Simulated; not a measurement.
# MoCl6Cs2, PBE: a self-consistent calculation at fixed positions

Program: an electronic-structure code (development build), plane waves with its own PAW datasets. The cell is a known structure type with other elements put in, then strained and with its atoms displaced. It was generated, and needn't be a real material.

## Input

Lengths are in Å, energies in eV and positions fractional. Keys for the starting density, mixing and convergence are left out.

```yaml
crystal:
  lattice:
    - [0.004406, 5.106917, 5.103945]
    - [5.10287, 0.003387, 5.104964]
    - [5.10551, 5.110576, 0.000746]
  atoms:
    - { symbol: Mo, position: [0.020401, 0.957779, 0.03218] }
    - { symbol: Cl, position: [0.815426, 0.167037, 0.25551] }
    - { symbol: Cl, position: [0.225804, 0.744686, 0.278988] }
    - { symbol: Cl, position: [0.173914, 0.786006, 0.799946] }
    - { symbol: Cl, position: [0.755201, 0.222338, 0.756106] }
    - { symbol: Cl, position: [0.197517, 0.251548, 0.788094] }
    - { symbol: Cl, position: [0.727497, 0.778402, 0.259576] }
    - { symbol: Cs, position: [0.20912, 0.262979, 0.222342] }
    - { symbol: Cs, position: [0.789482, 0.784243, 0.674793] }
kpoints:
  mp_grid: { grid: [3, 3, 3], shift: [0.5, 0.5, 0.0] }
magnetization:
  spin_polarized: false
scf:
  occupations: { method: fermi_dirac }
  lower_state_search: "off"
hamiltonian:
  pseudopotentials: { kind: paw }
  xc: pbe
basis:
  ecutwfc: 420
```

## Result

- Free energy: -22785.0941 eV per cell, -2531.6771 eV per atom (its zero depends on the PAW datasets)
- Energy extrapolated to zero smearing: -22784.9204 eV per cell
- Valence electrons: 74
- k-points at the start of the run: 14
- Spin: not polarised

Electrons near each atom are the smooth valence density's integral over a sphere (radii in Å: Mo 1.40, Cl 1.28, Cs 1.40). The spheres may overlap, only waves up to 11 Å⁻¹ are summed, and the values aren't ionic charges.

| Atom | Electrons |
|---|---|
| Mo 1 | 12.92 |
| Cl 2 | 6.39 |
| Cl 3 | 6.28 |
| Cl 4 | 6.42 |
| Cl 5 | 6.18 |
| Cl 6 | 6.23 |
| Cl 7 | 6.22 |
| Cs 8 | 6.71 |
| Cs 9 | 6.74 |

Long-wave Fourier components of the smooth valence density, as the integral over the cell of the density times exp(-iG·r), in electrons:

| h k l | d, Å | Re | Im |
|---|---|---|---|
| 1 1 1 | 5.897 | 10.7 | -1.13 |
| 0 0 1 | 5.896 | 11.3 | -3.21 |
| 0 1 0 | 5.892 | 18.1 | 3.37 |
| 1 0 0 | 5.891 | 21.9 | -0.76 |
| 1 0 1 | 5.107 | 9.57 | -7.36 |
| 1 1 0 | 5.104 | 10.7 | 5.37 |
| 0 1 1 | 5.102 | 11.7 | -3.88 |
| 1 1 2 | 3.612 | 7.29 | 2.10 |
| 0 1 -1 | 3.610 | 5.91 | 0.76 |
| 2 1 1 | 3.610 | 7.12 | -3.02 |
| 1 2 1 | 3.609 | 8.97 | 3.06 |
| 1 0 -1 | 3.608 | 9.54 | -4.98 |
| 1 -1 0 | 3.607 | 10.0 | 1.65 |
| 2 1 2 | 3.080 | 7.92 | -1.98 |

This state isn't known to be the ground state.
